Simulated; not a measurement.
# B3H6NaSr4, a composed functional: a self-consistent calculation at fixed positions

Program: an electronic-structure code (development build), plane waves with its own PAW datasets. The cell is a known structure type with other elements put in, at an estimated volume, with no exact symmetry. It was generated, and needn't be a real material.

## Input

Lengths are in Å, energies in eV and positions fractional. Keys for the starting density, mixing and convergence are left out.

```yaml
crystal:
  lattice:
    - [-3.75937146, 3.76482061, 3.75052818]
    - [3.77377153, -3.74975396, 3.74986259]
    - [3.75423238, 3.74461488, -3.73546153]
  atoms:
    - { symbol: B, position: [0.037657, 0.519795, 0.511221] }
    - { symbol: B, position: [0.492052, 0.004476, 0.496903] }
    - { symbol: B, position: [0.509828, 0.497409, 0.012005] }
    - { symbol: H, position: [0.027459, 0.336404, 0.347155] }
    - { symbol: H, position: [0.334786, 0.004823, 0.328891] }
    - { symbol: H, position: [0.989346, 0.673081, 0.679473] }
    - { symbol: H, position: [0.687767, 0.998233, 0.678673] }
    - { symbol: H, position: [0.342046, 0.322959, 0.013877] }
    - { symbol: H, position: [0.680361, 0.688529, 0.020493] }
    - { symbol: Na, position: [0.009928, 0.021855, 0.000186] }
    - { symbol: Sr, position: [0.494003, 0.493715, 0.484303] }
    - { symbol: Sr, position: [0.494553, 0.994814, 0.994501] }
    - { symbol: Sr, position: [0.983401, 0.987726, 0.495196] }
    - { symbol: Sr, position: [0.000458, 0.49471, 0.999554] }
kpoints:
  mp_grid: { grid: [4, 4, 4], shift: [0.5, 0.0, 0.0] }
magnetization:
  spin_polarized: false
scf:
  occupations: { method: fermi_dirac, width: 0.0831 }
  lower_state_search: "off"
hamiltonian:
  pseudopotentials: { kind: paw }
  xc: { exchange: r2scan, correlation: pbe }
basis:
  ecutwfc: 500
```

## Result

- Free energy: -16269.2960 eV per cell, -1162.0926 eV per atom (its zero depends on the PAW datasets)
- Energy extrapolated to zero smearing: -16269.2462 eV per cell
- Valence electrons: 64
- k-points at the start of the run: 32
- Spin: not polarised

Electrons near each atom are the smooth valence density's integral over a sphere (radii in Å: B 1.15, H 0.66, Na 1.40, Sr 1.40). The spheres may overlap, only waves up to 11 Å⁻¹ are summed, and the values aren't ionic charges.

| Atom | Electrons |
|---|---|
| B 1 | 2.62 |
| B 2 | 2.65 |
| B 3 | 2.67 |
| H 4 | 0.74 |
| H 5 | 0.76 |
| H 6 | 0.67 |
| H 7 | 0.66 |
| H 8 | 0.73 |
| H 9 | 0.70 |
| Na 10 | 8.54 |
| Sr 11 | 8.06 |
| Sr 12 | 8.05 |
| Sr 13 | 8.06 |
| Sr 14 | 8.05 |

Long-wave Fourier components of the smooth valence density, as its integral over the cell times exp(-iG·r), in electrons:

| h k l | d, Å | Re | Im |
|---|---|---|---|
| 0 1 0 | 5.324 | 5.47 | -0.54 |
| 1 -1 0 | 5.320 | 5.69 | 0.92 |
| 1 0 0 | 5.317 | 5.34 | -0.78 |
| 0 0 1 | 5.313 | 5.44 | -0.80 |
| 1 0 -1 | 5.303 | 5.57 | -1.20 |
| 0 1 -1 | 5.296 | 5.53 | -2.32 |
| 1 -1 -1 | 3.764 | -8.12 | 1.58 |
| 1 -1 1 | 3.755 | -8.17 | -1.15 |
| 1 1 -1 | 3.750 | -8.17 | -3.12 |
| 0 1 1 | 3.075 | 3.51 | -0.61 |
| 1 -2 0 | 3.073 | 3.53 | 1.20 |
| 1 1 0 | 3.072 | 3.17 | 0.12 |
| 1 0 1 | 3.071 | 3.33 | 0.34 |
| 2 -1 0 | 3.070 | 3.62 | 2.03 |

This state isn't known to be the ground state.
